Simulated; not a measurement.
# Au7Bi4K2, r2SCAN: a self-consistent calculation at fixed positions

Program: an electronic-structure code (development build), plane waves with its own PAW datasets. The cell is a crystal's, with a point defect. It was generated, and needn't be a real material.

## Input

Lengths are in Å, energies in eV and positions fractional. Keys for the starting density, mixing and convergence are left out.

```yaml
crystal:
  lattice:
    - [-4.613359, 4.562476, 4.123431]
    - [4.660206, -4.728465, 4.343874]
    - [4.431255, 4.546362, -4.295353]
  atoms:
    - { symbol: Au, position: [0.979148, 0.478395, 0.80404] }
    - { symbol: Au, position: [0.672314, 0.17838, 0.197327] }
    - { symbol: Au, position: [0.161979, 0.960619, 0.482447] }
    - { symbol: Au, position: [0.517767, 0.317425, 0.488364] }
    - { symbol: Au, position: [0.039298, 0.521294, 0.217083] }
    - { symbol: Au, position: [0.819939, 0.001378, 0.498855] }
    - { symbol: Au, position: [0.315013, 0.796146, 0.799902] }
    - { symbol: Bi, position: [0.65298, 0.152096, 0.793277] }
    - { symbol: Bi, position: [0.144565, 0.341495, 0.502666] }
    - { symbol: Bi, position: [0.338399, 0.858683, 0.198057] }
    - { symbol: Bi, position: [0.866922, 0.666774, 0.49432] }
    - { symbol: K, position: [0.257859, 0.264867, 0.026723] }
    - { symbol: K, position: [0.763951, 0.756301, 0.015258] }
kpoints:
  mp_grid: { grid: [3, 3, 3], shift: [0.5, 0.0, 0.5] }
magnetization:
  spin_polarized: false
scf:
  occupations: { method: fermi_dirac }
  lower_state_search: "off"
hamiltonian:
  pseudopotentials: { kind: paw }
  xc: r2scan
basis:
  ecutwfc: 500
```

## Result

- Free energy: -144874.5594 eV per cell, -11144.1969 eV per atom (its zero depends on the PAW datasets)
- Energy extrapolated to zero smearing: -144874.4845 eV per cell
- Valence electrons: 211
- k-points at the start of the run: 14
- Spin: not polarised

Electrons near each atom are the smooth valence density's integral over a sphere (radii in Å: Au 1.40, Bi 1.40, K 1.40). The spheres may overlap, only waves up to 11 Å⁻¹ are summed, and the values aren't ionic charges.

| Atom | Electrons |
|---|---|
| Au 1 | 17.89 |
| Au 2 | 17.85 |
| Au 3 | 17.95 |
| Au 4 | 17.82 |
| Au 5 | 17.85 |
| Au 6 | 17.84 |
| Au 7 | 17.84 |
| Bi 8 | 12.82 |
| Bi 9 | 12.81 |
| Bi 10 | 12.88 |
| Bi 11 | 12.91 |
| K 12 | 7.83 |
| K 13 | 7.83 |

Long-wave Fourier components of the smooth valence density, as its integral over the cell times exp(-iG·r), in electrons:

| h k l | d, Å | Re | Im |
|---|---|---|---|
| 1 -1 0 | 6.561 | -52.6 | -15.2 |
| 0 1 -1 | 6.318 | -7.24 | 14.8 |
| 0 0 1 | 6.305 | -33.7 | -5.76 |
| 0 1 0 | 6.223 | 6.68 | -10.6 |
| 1 0 -1 | 6.163 | -16.1 | -3.17 |
| 1 0 0 | 6.082 | 20.2 | -0.67 |
| 1 -1 1 | 4.549 | -39.0 | 12.8 |
| 1 -1 -1 | 4.543 | -28.8 | 17.9 |
| 1 1 -1 | 4.231 | -26.2 | -17.9 |
| 1 -2 1 | 3.773 | -6.84 | -5.48 |
| 1 -2 0 | 3.751 | 4.09 | 5.89 |
| 2 -1 -1 | 3.674 | 4.44 | -14.0 |
| 0 1 -2 | 3.662 | 21.8 | -5.97 |
| 2 -1 0 | 3.659 | -5.25 | 16.4 |

This state isn't known to be the ground state.
